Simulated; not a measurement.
# TaCoN2, a composed functional: a self-consistent calculation at fixed positions

Program: an electronic-structure code (development build), plane waves with its own PAW datasets. The cell is a known structure type with other elements put in, at an estimated volume. It was generated, and needn't be a real material.

## Input

Lengths are in Å, energies in eV and positions fractional. Keys for the starting density, mixing and convergence are left out.

```yaml
crystal:
  lattice:
    - [3.12178, 0.0, 0.0]
    - [-1.56089, 2.703545, 0.0]
    - [0.0, -1.80236, 5.786312]
  atoms:
    - { symbol: Ta, position: [0.5, 0.0, 0.5] }
    - { symbol: Co, position: [0.0, 0.0, 0.0], spin: 3.0 }
    - { symbol: "N", position: [0.119, 0.238, 0.357] }
    - { symbol: "N", position: [0.881, 0.762, 0.643] }
kpoints:
  mp_grid: { grid: [4, 4, 2], shift: [0, 0, 0] }
magnetization:
  spin_polarized: true
scf:
  occupations: { method: fermi_dirac }
hamiltonian:
  pseudopotentials: { kind: paw }
  xc: { preset: r2scan0, exx: 0.147 }
basis:
  ecutwfc: 500
```

## Result

The hybrid ran on the mesh above. Its free energy and density were then corrected to a 7×7×3 mesh, by adding the change that an r2SCAN run showed between the two meshes.

- Free energy: -15842.3037 eV per cell, -3960.5759 eV per atom (its zero depends on the PAW datasets)
- Valence electrons: 40
- k-points at the start of the run: 14
- Spin: collinear
- Total spin moment of the cell: about 2.0 μB

Electrons near each atom are the smooth valence density's integral over a sphere (radii in Å: Ta 1.40, Co 1.39, N 1.02). The spheres may overlap, only waves up to 11 Å⁻¹ are summed, and the values aren't ionic charges. The spin moments are the program's own, from other spheres that don't overlap.

| Atom | Electrons | Spin moment, μB |
|---|---|---|
| Ta 1 | 12.25 | -0.01 |
| Co 2 | 16.24 | 1.97 |
| N 3 | 5.30 | 0.01 |
| N 4 | 5.30 | 0.01 |

Long-wave Fourier components of the smooth valence density, as its integral over the cell times exp(-iG·r), in electrons:

| h k l | d, Å | Re | Im |
|---|---|---|---|
| 0 0 1 | 5.786 | -0.70 | 0.00 |
| 0 0 2 | 2.893 | 17.1 | 0.00 |
| 0 1 -1 | 2.671 | 10.9 | 0.00 |
| 1 0 0 | 2.671 | 10.9 | 0.00 |
| 1 -1 0 | 2.671 | 10.9 | 0.00 |
| 0 1 0 | 2.581 | 17.3 | 0.00 |
| 1 0 -1 | 2.581 | 17.3 | 0.00 |
| 1 -1 1 | 2.581 | 17.3 | 0.00 |
| 0 1 -2 | 2.295 | 9.94 | 0.00 |
| 1 0 1 | 2.295 | 9.94 | 0.00 |
| 1 -1 -1 | 2.295 | 9.94 | 0.00 |
| 0 1 1 | 2.133 | 2.16 | 0.00 |
| 1 0 -2 | 2.133 | 2.16 | 0.00 |
| 1 -1 2 | 2.133 | 2.16 | 0.00 |

This state isn't known to be the ground state. A hybrid can settle in a wrong state on a partly filled d or f shell, so these values are doubtful.
